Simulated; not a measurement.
# TeEr2, r2SCAN: a self-consistent calculation at fixed positions

Program: an electronic-structure code (development build), plane waves with its own PAW datasets. The cell is a known structure type with other elements put in, at an estimated volume. It was generated, and needn't be a real material.

## Input

Lengths are in Å, energies in eV and positions fractional. Keys for the starting density, mixing and convergence are left out.

```yaml
crystal:
  lattice:
    - [0.0, 3.74163047, 3.74163047]
    - [3.74163047, 0.0, 3.74163047]
    - [3.74163047, 3.74163047, 0.0]
  atoms:
    - { symbol: Te, position: [0.0, 0.0, 0.0] }
    - { symbol: Er, position: [0.25, 0.25, 0.25] }
    - { symbol: Er, position: [0.75, 0.75, 0.75] }
kpoints:
  mp_grid: { grid: [4, 4, 4], shift: [0.0, 0.0, 0.0] }
magnetization:
  spin_polarized: false
scf:
  occupations: { method: fermi_dirac, width: 0.0356 }
  lower_state_search: standard
hamiltonian:
  pseudopotentials: { kind: paw }
  xc: r2scan
basis:
  ecutwfc: 500
```

## Result

- Free energy: -31190.1080 eV per cell, -10396.7027 eV per atom (its zero depends on the PAW datasets)
- Energy extrapolated to zero smearing: -31189.9992 eV per cell
- Valence electrons: 60
- k-points at the start of the run: 36 (the crystal's symmetry wasn't imposed)
- Spin: not polarised

Electrons near each atom are the smooth valence density's integral over a sphere (radii in Å: Te 1.40, Er 1.40). The spheres may overlap, only waves up to 11 Å⁻¹ are summed, and the values aren't ionic charges.

| Atom | Electrons |
|---|---|
| Te 1 | 14.22 |
| Er 2 | 19.97 |
| Er 3 | 19.97 |

Long-wave Fourier components of the smooth valence density, as its integral over the cell times exp(-iG·r), in electrons:

| h k l | d, Å | Re | Im |
|---|---|---|---|
| 0 0 1 | 4.321 | 12.0 | 0.00 |
| 0 1 0 | 4.321 | 12.0 | 0.00 |
| 1 0 0 | 4.321 | 12.0 | 0.00 |
| 1 1 1 | 4.321 | 12.0 | 0.00 |
| 0 1 1 | 3.742 | -21.6 | -0.01 |
| 1 0 1 | 3.742 | -21.6 | 0.00 |
| 1 1 0 | 3.742 | -21.6 | 0.00 |
| 0 1 -1 | 2.646 | 35.2 | 0.00 |
| 1 0 -1 | 2.646 | 35.2 | 0.00 |
| 1 1 2 | 2.646 | 35.2 | 0.00 |
| 1 2 1 | 2.646 | 35.2 | 0.00 |
| 1 -1 0 | 2.646 | 35.2 | 0.00 |
| 2 1 1 | 2.646 | 35.2 | 0.00 |
| 0 1 2 | 2.256 | 6.87 | 0.00 |

This state isn't known to be the ground state.
